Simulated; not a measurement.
# Ni4Dy4Sn4, PBE: a self-consistent calculation at fixed positions

Program: an electronic-structure code (development build), plane waves with its own PAW datasets. The cell is strained, with displaced atoms. It was generated, and needn't be a real material.

## Input

Lengths are in Å, energies in eV and positions fractional. Keys for the starting density, mixing and convergence are left out.

```yaml
crystal:
  lattice:
    - [7.162406, 0.033461, 0.098966]
    - [0.020938, 4.537247, 0.082561]
    - [0.106457, 0.141925, 7.758694]
  atoms:
    - { symbol: Ni, position: [0.189908, 0.299399, 0.064752] }
    - { symbol: Ni, position: [0.305304, 0.756775, 0.584281] }
    - { symbol: Ni, position: [0.703269, 0.339128, 0.395334] }
    - { symbol: Ni, position: [0.793673, 0.729167, 0.903738] }
    - { symbol: Dy, position: [0.977789, 0.266143, 0.681289] }
    - { symbol: Dy, position: [0.523393, 0.667972, 0.220213] }
    - { symbol: Dy, position: [0.527012, 0.264169, 0.819693] }
    - { symbol: Dy, position: [0.028178, 0.660844, 0.316168] }
    - { symbol: Sn, position: [0.257459, 0.250447, 0.391431] }
    - { symbol: Sn, position: [0.174866, 0.657774, 0.887584] }
    - { symbol: Sn, position: [0.790935, 0.247074, 0.078366] }
    - { symbol: Sn, position: [0.713051, 0.755049, 0.579367] }
kpoints:
  mp_grid: { grid: [3, 4, 3], shift: [0.5, 0.0, 0.0] }
magnetization:
  spin_polarized: false
scf:
  occupations: { method: fermi_dirac }
  lower_state_search: "off"
hamiltonian:
  pseudopotentials: { kind: paw }
  xc: pbe
basis:
  ecutwfc: 420
```

## Result

- Free energy: -89865.3997 eV per cell, -7488.7833 eV per atom (its zero depends on the PAW datasets)
- Energy extrapolated to zero smearing: -89863.8529 eV per cell
- Valence electrons: 208
- k-points at the start of the run: 19
- Spin: not polarised

Electrons near each atom are the smooth valence density's integral over a sphere (radii in Å: Ni 1.38, Dy 1.40, Sn 1.40). The spheres may overlap, only waves up to 11 Å⁻¹ are summed, and the values aren't ionic charges.

| Atom | Electrons |
|---|---|
| Ni 1 | 17.93 |
| Ni 2 | 17.49 |
| Ni 3 | 17.82 |
| Ni 4 | 17.64 |
| Dy 5 | 18.01 |
| Dy 6 | 18.05 |
| Dy 7 | 17.94 |
| Dy 8 | 18.11 |
| Sn 9 | 12.57 |
| Sn 10 | 12.70 |
| Sn 11 | 12.51 |
| Sn 12 | 12.52 |

Long-wave Fourier components of the smooth valence density, as its integral over the cell times exp(-iG·r), in electrons:

| h k l | d, Å | Re | Im |
|---|---|---|---|
| 0 0 1 | 7.753 | -2.60 | -0.08 |
| 1 0 0 | 7.160 | 5.61 | 6.53 |
| 1 0 1 | 5.333 | -0.10 | 5.53 |
| 1 0 -1 | 5.190 | 6.55 | 0.26 |
| 0 1 0 | 4.535 | -39.5 | -3.12 |
| 0 1 1 | 3.978 | -2.27 | 4.43 |
| 0 0 2 | 3.876 | -1.46 | 13.2 |
| 0 1 -1 | 3.854 | -2.44 | -24.4 |
| 1 1 0 | 3.846 | -2.40 | -4.40 |
| 1 -1 0 | 3.816 | -4.23 | 3.02 |
| 2 0 0 | 3.580 | -24.5 | -17.4 |
| 1 1 1 | 3.509 | -23.8 | 17.6 |
| 1 0 2 | 3.449 | -8.49 | -6.22 |
| 1 -1 -1 | 3.446 | 18.7 | 9.66 |

This state isn't known to be the ground state.
